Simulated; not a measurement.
# Rb11Br11, RPBE: a self-consistent calculation at fixed positions

Program: an electronic-structure code (development build), plane waves with its own PAW datasets. The cell is a slab in vacuum. It was generated, and needn't be a real material.

## Input

Lengths are in Å, energies in eV and positions fractional. Keys for the starting density, mixing and convergence are left out.

```yaml
crystal:
  lattice:
    - [4.718696, 0.0, 0.0]
    - [2.377454, 4.101747, 0.0]
    - [0.0, 0.0, 57.40673425]
  atoms:
    - { symbol: Rb, position: [0.088593, 0.065131, 0.14806625] }
    - { symbol: Rb, position: [0.409156, 0.384136, 0.21563157] }
    - { symbol: Rb, position: [0.746446, 0.665463, 0.28287595] }
    - { symbol: Rb, position: [0.087937, 0.95678, 0.34829361] }
    - { symbol: Rb, position: [0.425583, 0.227541, 0.41790489] }
    - { symbol: Rb, position: [0.815827, 0.52053, 0.48420699] }
    - { symbol: Rb, position: [0.112513, 0.788095, 0.55290957] }
    - { symbol: Rb, position: [0.466553, 0.094611, 0.61791207] }
    - { symbol: Rb, position: [0.804008, 0.368646, 0.68196202] }
    - { symbol: Rb, position: [0.102378, 0.676561, 0.7523915] }
    - { symbol: Rb, position: [0.493425, 0.956151, 0.81999041] }
    - { symbol: Br, position: [0.750798, 0.716447, 0.18313965] }
    - { symbol: Br, position: [0.126114, 0.016784, 0.25026088] }
    - { symbol: Br, position: [0.474129, 0.307697, 0.31512437] }
    - { symbol: Br, position: [0.798528, 0.583656, 0.38485227] }
    - { symbol: Br, position: [0.110831, 0.858695, 0.45035576] }
    - { symbol: Br, position: [0.447483, 0.189639, 0.5175423] }
    - { symbol: Br, position: [0.769528, 0.434906, 0.58403938] }
    - { symbol: Br, position: [0.122569, 0.738322, 0.651531] }
    - { symbol: Br, position: [0.474958, 0.041257, 0.71869608] }
    - { symbol: Br, position: [0.816842, 0.316697, 0.78515398] }
    - { symbol: Br, position: [0.136226, 0.612661, 0.85193375] }
kpoints:
  mp_grid: { grid: [5, 5, 1], shift: [0.5, 0.5, 0.0] }
magnetization:
  spin_polarized: false
scf:
  occupations: { method: fermi_dirac }
  lower_state_search: "off"
hamiltonian:
  pseudopotentials: { kind: paw }
  xc: rpbe
efield:
  axis: 3
  dipole_correction: true
basis:
  ecutwfc: 420
```

## Result

- Free energy: -66733.8608 eV per cell, -3033.3573 eV per atom (its zero depends on the PAW datasets)
- Energy extrapolated to zero smearing: -66733.7689 eV per cell
- Valence electrons: 176
- k-points at the start of the run: 13
- Spin: not polarised

Electrons near each atom are the smooth valence density's integral over a sphere (radii in Å: Rb 1.40, Br 1.40). The spheres may overlap, only waves up to 11 Å⁻¹ are summed, and the values aren't ionic charges.

| Atom | Electrons |
|---|---|
| Rb 1 | 7.46 |
| Rb 2 | 7.49 |
| Rb 3 | 7.50 |
| Rb 4 | 7.48 |
| Rb 5 | 7.50 |
| Rb 6 | 7.49 |
| Rb 7 | 7.49 |
| Rb 8 | 7.49 |
| Rb 9 | 7.49 |
| Rb 10 | 7.49 |
| Rb 11 | 7.49 |
| Br 12 | 6.15 |
| Br 13 | 6.16 |
| Br 14 | 6.17 |
| Br 15 | 6.15 |
| Br 16 | 6.16 |
| Br 17 | 6.15 |
| Br 18 | 6.17 |
| Br 19 | 6.17 |
| Br 20 | 6.14 |
| Br 21 | 6.15 |
| Br 22 | 5.96 |

Long-wave Fourier components of the smooth valence density, as its integral over the cell times exp(-iG·r), in electrons:

| h k l | d, Å | Re | Im |
|---|---|---|---|
| 0 0 1 | 57.407 | -55.9 | -0.41 |
| 0 0 2 | 28.703 | -37.5 | -1.07 |
| 0 0 3 | 19.136 | -15.4 | 0.58 |
| 0 0 4 | 14.352 | 2.69 | -0.45 |
| 0 0 5 | 11.481 | 12.5 | -0.96 |
| 0 0 6 | 9.568 | 11.6 | 2.60 |
| 0 0 7 | 8.201 | 5.89 | 0.01 |
| 0 0 8 | 7.176 | -4.09 | -1.03 |
| 0 0 9 | 6.378 | -5.82 | 0.76 |
| 0 0 10 | 5.741 | -7.32 | -0.52 |
| 0 0 11 | 5.219 | -3.48 | -3.65 |
| 0 0 12 | 4.784 | 5.55 | 1.45 |
| 0 0 13 | 4.416 | 3.22 | 3.85 |
| 0 1 0 | 4.102 | 1.09 | 1.89 |

This state isn't known to be the ground state.
